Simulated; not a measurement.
# LaO2I2, r2SCAN: a self-consistent calculation at fixed positions

Program: an electronic-structure code (development build), plane waves with its own PAW datasets. The system is an isolated atom, molecule or cluster in a periodic box.

## Input

Lengths are in Å, energies in eV and positions fractional. Keys for the starting density, mixing and convergence are left out.

```yaml
crystal:
  lattice:
    - [15.344984, 0.0, 0.0]
    - [0.0, 16.212685, 0.0]
    - [0.0, 0.0, 16.705684]
  atoms:
    - { symbol: La, position: [0.491403783, 0.473516418, 0.529771629] }
    - { symbol: O, position: [0.610823394, 0.408383229, 0.611109379] }
    - { symbol: O, position: [0.389176606, 0.36834791, 0.484569615] }
    - { symbol: I, position: [0.601678339, 0.569303002, 0.357477661] }
    - { symbol: I, position: [0.39502685, 0.63165209, 0.642522339] }
kpoints:
  mp_grid: { grid: [1, 1, 1], shift: [0.0, 0.0, 0.0] }
magnetization:
  spin_polarized: true
scf:
  occupations: { method: fermi_dirac }
hamiltonian:
  pseudopotentials: { kind: paw }
  xc: r2scan
basis:
  ecutwfc: 500
```

## Result

- Free energy: -22453.7435 eV per cell, -4490.7487 eV per atom (its zero depends on the PAW datasets)
- Energy extrapolated to zero smearing: -22453.6181 eV per cell
- Valence electrons: 57
- k-points at the start of the run: 1
- Spin: collinear
- Total spin moment of the cell: about 3.0 μB

Electrons near each atom are the smooth valence density's integral over a sphere (radii in Å: La 1.40, O 0.95, I 1.40). The spheres may overlap, only waves up to 11 Å⁻¹ are summed, and the values aren't ionic charges. The spin moments are the program's own, from other spheres that don't overlap.

| Atom | Electrons | Spin moment, μB |
|---|---|---|
| La 1 | 8.00 | -0.04 |
| O 2 | 5.28 | 1.06 |
| O 3 | 5.31 | 0.96 |
| I 4 | 14.97 | 0.40 |
| I 5 | 15.00 | 0.28 |

Long-wave Fourier components of the smooth valence density, as its integral over the cell times exp(-iG·r), in electrons:

| h k l | d, Å | Re | Im |
|---|---|---|---|
| 0 0 1 | 16.706 | -41.5 | 5.22 |
| 0 1 0 | 16.213 | -45.6 | 9.87 |
| 1 0 0 | 15.345 | -45.8 | -0.82 |
| 0 1 1 | 11.634 | 31.4 | -5.05 |
| 0 1 -1 | 11.634 | 35.5 | -1.65 |
| 1 0 1 | 11.301 | 46.4 | -2.55 |
| 1 0 -1 | 11.301 | 21.1 | 5.72 |
| 1 1 0 | 11.145 | 39.4 | -9.76 |
| 1 -1 0 | 11.145 | 34.6 | 5.37 |
| 1 1 1 | 9.271 | -36.4 | 15.0 |
| 1 1 -1 | 9.271 | -19.9 | -8.70 |
| 1 -1 1 | 9.271 | -38.0 | -10.8 |
| 1 -1 -1 | 9.271 | -15.6 | 7.17 |
| 0 0 2 | 8.353 | 8.18 | -7.94 |

This state isn't known to be the ground state.
